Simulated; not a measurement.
# Ca4Cd2As4Zn, a composed functional: a self-consistent calculation at fixed positions

Program: an electronic-structure code (development build), plane waves with its own PAW datasets. The cell is a crystal's, with a point defect. It was generated, and needn't be a real material.

## Input

Lengths are in Å, energies in eV and positions fractional. Keys for the starting density, mixing and convergence are left out.

```yaml
crystal:
  lattice:
    - [4.372588, 0.008877, -0.001612]
    - [2.169285, -8.379865, 0.004587]
    - [0.002708, 0.004727, -7.335551]
  atoms:
    - { symbol: Ca, position: [0.295771, 0.39997, 0.429867] }
    - { symbol: Ca, position: [0.701461, 0.597832, 0.918591] }
    - { symbol: Ca, position: [0.46517, 0.065142, 0.768174] }
    - { symbol: Ca, position: [0.54132, 0.932014, 0.265061] }
    - { symbol: Cd, position: [0.100422, 0.799708, 0.602731] }
    - { symbol: Cd, position: [0.90552, 0.193946, 0.109402] }
    - { symbol: As, position: [0.069636, 0.874638, 0.982355] }
    - { symbol: As, position: [0.928836, 0.120955, 0.490324] }
    - { symbol: As, position: [0.342693, 0.359914, 0.004563] }
    - { symbol: As, position: [0.680653, 0.64509, 0.50808] }
    - { symbol: Zn, position: [0.261736, 0.588523, 0.106742] }
kpoints:
  mp_grid: { grid: [4, 2, 3], shift: [0.0, 0.5, 0.0] }
magnetization:
  spin_polarized: false
scf:
  occupations: { method: fermi_dirac, width: 0.0577 }
  lower_state_search: "off"
hamiltonian:
  pseudopotentials: { kind: paw }
  xc: { exchange: b88, correlation: pbe }
basis:
  ecutwfc: 420
```

## Result

- Free energy: -46634.4061 eV per cell, -4239.4915 eV per atom (its zero depends on the PAW datasets)
- Energy extrapolated to zero smearing: -46634.3828 eV per cell
- Valence electrons: 152
- k-points at the start of the run: 12
- Spin: not polarised

Electrons near each atom are the smooth valence density's integral over a sphere (radii in Å: Ca 1.40, Cd 1.40, As 1.40, Zn 1.40). The spheres may overlap, only waves up to 11 Å⁻¹ are summed, and the values aren't ionic charges.

| Atom | Electrons |
|---|---|
| Ca 1 | 8.40 |
| Ca 2 | 8.59 |
| Ca 3 | 8.45 |
| Ca 4 | 8.45 |
| Cd 5 | 18.82 |
| Cd 6 | 18.80 |
| As 7 | 14.11 |
| As 8 | 14.05 |
| As 9 | 14.44 |
| As 10 | 14.11 |
| Zn 11 | 11.81 |

Long-wave Fourier components of the smooth valence density, as its integral over the cell times exp(-iG·r), in electrons:

| h k l | d, Å | Re | Im |
|---|---|---|---|
| 0 1 0 | 8.384 | 7.05 | 6.89 |
| 0 0 1 | 7.335 | 8.07 | -6.03 |
| 0 1 -1 | 5.524 | 10.1 | -21.1 |
| 0 1 1 | 5.517 | -24.2 | -11.3 |
| 1 0 0 | 4.235 | 17.9 | -8.97 |
| 1 1 0 | 4.227 | 27.3 | 9.19 |
| 0 2 0 | 4.192 | -11.6 | -9.61 |
| 1 0 1 | 3.670 | 0.08 | -12.3 |
| 0 0 2 | 3.668 | 49.1 | -23.0 |
| 1 0 -1 | 3.666 | -4.59 | -12.6 |
| 1 1 1 | 3.663 | 3.08 | 6.22 |
| 1 1 -1 | 3.662 | 8.55 | 13.1 |
| 0 2 -1 | 3.642 | 6.95 | 14.2 |
| 0 2 1 | 3.638 | 1.83 | 9.34 |

This state isn't known to be the ground state.
